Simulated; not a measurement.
# NbCrF6, r2SCAN +U: a self-consistent calculation at fixed positions

Program: an electronic-structure code (development build), plane waves with its own PAW datasets. The cell is strained, with displaced atoms. It was generated, and needn't be a real material.

## Input

Lengths are in Å, energies in eV and positions fractional. Keys for the starting density, mixing and convergence are left out.

```yaml
crystal:
  lattice:
    - [0.065404, 5.597698, -0.027028]
    - [5.648509, 0.065404, -0.061773]
    - [2.904081, 2.85217, -4.195329]
  atoms:
    - { symbol: Nb, position: [0.012042, 0.996346, 0.989585] }
    - { symbol: Cr, position: [0.498936, 0.500854, 0.003595] }
    - { symbol: F, position: [0.251986, 0.251302, 0.992888] }
    - { symbol: F, position: [0.251157, 0.757745, 0.00058] }
    - { symbol: F, position: [0.746936, 0.755047, 0.008369] }
    - { symbol: F, position: [0.758834, 0.243562, 0.009592] }
    - { symbol: F, position: [0.222083, 0.223188, 0.56868] }
    - { symbol: F, position: [0.774348, 0.793031, 0.426536] }
kpoints:
  mp_grid: { grid: [4, 4, 4], shift: [0.0, 0.0, 0.5] }
magnetization:
  spin_polarized: true
scf:
  occupations: { method: fermi_dirac }
hamiltonian:
  pseudopotentials: { kind: paw }
  xc: r2scan
  hubbard:
    projectors: all-electron-ortho-atomic
    sites:
      - { species: Cr, l: d, u_eff: 4.0 }
      - { species: Nb, l: d, u_eff: 0.97 }
basis:
  ecutwfc: 500
```

## Result

- Free energy: -12809.0675 eV per cell, -1601.1334 eV per atom (its zero depends on the PAW datasets)
- Energy extrapolated to zero smearing: -12809.0672 eV per cell
- Valence electrons: 69
- k-points at the start of the run: 32
- Spin: collinear
- Total spin moment of the cell: about 3.0 μB

Electrons near each atom are the smooth valence density's integral over a sphere (radii in Å: Nb 1.40, Cr 1.40, F 0.96). The spheres may overlap, only waves up to 11 Å⁻¹ are summed, and the values aren't ionic charges. The spin moments are the program's own, from other spheres that don't overlap.

| Atom | Electrons | Spin moment, μB |
|---|---|---|
| Nb 1 | 12.78 | -0.37 |
| Cr 2 | 13.11 | 3.15 |
| F 3 | 6.80 | -0.02 |
| F 4 | 6.86 | -0.04 |
| F 5 | 6.81 | -0.03 |
| F 6 | 6.82 | -0.03 |
| F 7 | 6.88 | 0.02 |
| F 8 | 6.84 | 0.02 |

Long-wave Fourier components of the smooth valence density, as its integral over the cell times exp(-iG·r), in electrons:

| h k l | d, Å | Re | Im |
|---|---|---|---|
| 0 1 1 | 4.717 | 1.79 | 0.91 |
| 1 0 1 | 4.660 | 2.60 | 0.12 |
| 0 1 0 | 4.621 | 1.42 | 0.11 |
| 1 0 0 | 4.620 | 0.08 | -0.69 |
| 0 0 1 | 4.150 | 33.3 | -0.31 |
| 1 1 1 | 4.021 | 31.4 | -1.00 |
| 1 -1 0 | 3.930 | 31.1 | 0.70 |
| 1 1 2 | 2.921 | 6.11 | -0.61 |
| 1 -1 -1 | 2.866 | 5.37 | -0.96 |
| 1 1 0 | 2.856 | 5.41 | -0.13 |
| 1 -1 1 | 2.841 | 6.00 | -0.19 |
| 0 2 1 | 2.823 | 4.50 | 0.38 |
| 2 0 1 | 2.798 | 4.45 | 0.75 |
| 0 1 2 | 2.506 | -7.98 | 1.40 |

This state isn't known to be the ground state.
